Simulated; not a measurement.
# MgCl2, PBE: a self-consistent calculation at fixed positions

Program: an electronic-structure code (development build), plane waves with its own PAW datasets. The cell matches entry 9009129 of the Crystallography Open Database, at 0.976 times its volume per atom.

## Input

Lengths are in Å, energies in eV and positions fractional. Keys for the starting density, mixing and convergence are left out.

```yaml
crystal:
  lattice:
    - [3.56713, 0.0, 0.0]
    - [-1.783565, 3.089228, 0.0]
    - [0.0, -2.059482, 5.81593]
  atoms:
    - { symbol: Mg, position: [0.0, 0.0, 0.0], spin: 0.3333 }
    - { symbol: Cl, position: [0.25, 0.5, 0.75], spin: 0.3333 }
    - { symbol: Cl, position: [0.75, 0.5, 0.25], spin: 0.3333 }
kpoints:
  mp_grid: { grid: [6, 6, 3], shift: [0.0, 0.0, 0.5] }
magnetization:
  spin_polarized: true
scf:
  occupations: { method: fermi_dirac, width: 0.0417 }
hamiltonian:
  pseudopotentials: { kind: paw }
  xc: pbe
basis:
  ecutwfc: 420
total_charge: -1.0
```

## Result

- Free energy: -4079.0088 eV per cell, -1359.6696 eV per atom (its zero depends on the PAW datasets)
- Energy extrapolated to zero smearing: -4079.0045 eV per cell
- Valence electrons: 25
- k-points at the start of the run: 34
- Spin: collinear, with every site's spin moment under 0.01 μB

Electrons near each atom are the smooth valence density's integral over a sphere (radii in Å: Mg 1.40, Cl 1.28). The spheres may overlap, only waves up to 11 Å⁻¹ are summed, and the values aren't ionic charges.

| Atom | Electrons |
|---|---|
| Mg 1 | 9.33 |
| Cl 2 | 6.38 |
| Cl 3 | 6.38 |

Long-wave Fourier components of the smooth valence density, as its integral over the cell times exp(-iG·r), in electrons:

| h k l | d, Å | Re | Im |
|---|---|---|---|
| 0 0 1 | 5.816 | 8.80 | 0.00 |
| 1 0 0 | 3.042 | 7.11 | 0.00 |
| 0 1 -1 | 3.042 | 7.11 | 0.00 |
| 1 -1 0 | 3.042 | 7.11 | 0.00 |
| 1 0 -1 | 2.912 | 0.26 | 0.00 |
| 0 1 0 | 2.912 | 0.27 | 0.00 |
| 1 -1 1 | 2.912 | 0.26 | 0.00 |
| 0 0 2 | 2.908 | 0.27 | 0.00 |
| 0 1 -2 | 2.521 | 11.8 | 0.00 |
| 1 0 1 | 2.521 | 11.8 | 0.00 |
| 1 -1 -1 | 2.521 | 11.8 | 0.00 |
| 0 1 1 | 2.313 | 6.17 | 0.00 |
| 1 0 -2 | 2.313 | 6.17 | 0.00 |
| 1 -1 2 | 2.313 | 6.17 | 0.00 |

This state isn't known to be the ground state.
